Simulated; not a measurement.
# S3Rb, PBEsol: a self-consistent calculation at fixed positions

Program: an electronic-structure code (development build), plane waves with its own PAW datasets. The cell is a known structure type with other elements put in, then strained and with its atoms displaced. It was generated, and needn't be a real material.

## Input

Lengths are in Å, energies in eV and positions fractional. Keys for the starting density, mixing and convergence are left out.

```yaml
crystal:
  lattice:
    - [1.969732, 3.386156, 0.022771]
    - [-1.947676, 3.373421, 0.002822]
    - [0.029888, -2.22561, 7.363169]
  atoms:
    - { symbol: S, position: [0.274571, 0.205182, 0.676829] }
    - { symbol: S, position: [0.747788, 0.723041, 0.264485] }
    - { symbol: S, position: [0.460601, 0.55852, 0.514927] }
    - { symbol: Rb, position: [0.048144, 0.950581, 0.984507] }
kpoints:
  mp_grid: { grid: [5, 5, 3], shift: [0.0, 0.5, 0.0] }
magnetization:
  spin_polarized: false
scf:
  occupations: { method: gaussian, width: 0.1982 }
  lower_state_search: "off"
hamiltonian:
  pseudopotentials: { kind: paw }
  xc: pbesol
basis:
  ecutwfc: 420
```

## Result

- Free energy: -5871.1556 eV per cell, -1467.7889 eV per atom (its zero depends on the PAW datasets)
- Energy extrapolated to zero smearing: -5871.1167 eV per cell
- Valence electrons: 27
- k-points at the start of the run: 38
- Spin: not polarised

Electrons near each atom are the smooth valence density's integral over a sphere (radii in Å: S 1.32, Rb 1.40). The spheres may overlap, only waves up to 11 Å⁻¹ are summed, and the values aren't ionic charges.

| Atom | Electrons |
|---|---|
| S 1 | 5.13 |
| S 2 | 5.04 |
| S 3 | 4.88 |
| Rb 4 | 7.52 |

Long-wave Fourier components of the smooth valence density, as its integral over the cell times exp(-iG·r), in electrons:

| h k l | d, Å | Re | Im |
|---|---|---|---|
| 0 0 1 | 7.371 | -0.35 | 0.58 |
| 0 0 2 | 3.686 | 2.70 | -1.71 |
| 1 0 0 | 3.366 | 1.22 | -1.98 |
| 0 1 0 | 3.338 | 2.14 | 2.51 |
| 1 1 -1 | 3.337 | 3.63 | -0.44 |
| 1 1 0 | 3.239 | 1.56 | -1.20 |
| 1 0 -1 | 3.237 | 1.52 | 0.49 |
| 0 1 -1 | 3.237 | 1.47 | -0.03 |
| 1 0 1 | 2.912 | 10.9 | 0.06 |
| 0 1 1 | 2.877 | 9.80 | 2.39 |
| 1 1 -2 | 2.874 | 10.1 | -1.41 |
| 1 1 1 | 2.695 | 2.51 | 1.15 |
| 0 1 -2 | 2.692 | 3.46 | 0.47 |
| 1 0 -2 | 2.679 | 3.49 | -3.56 |

This state isn't known to be the ground state.
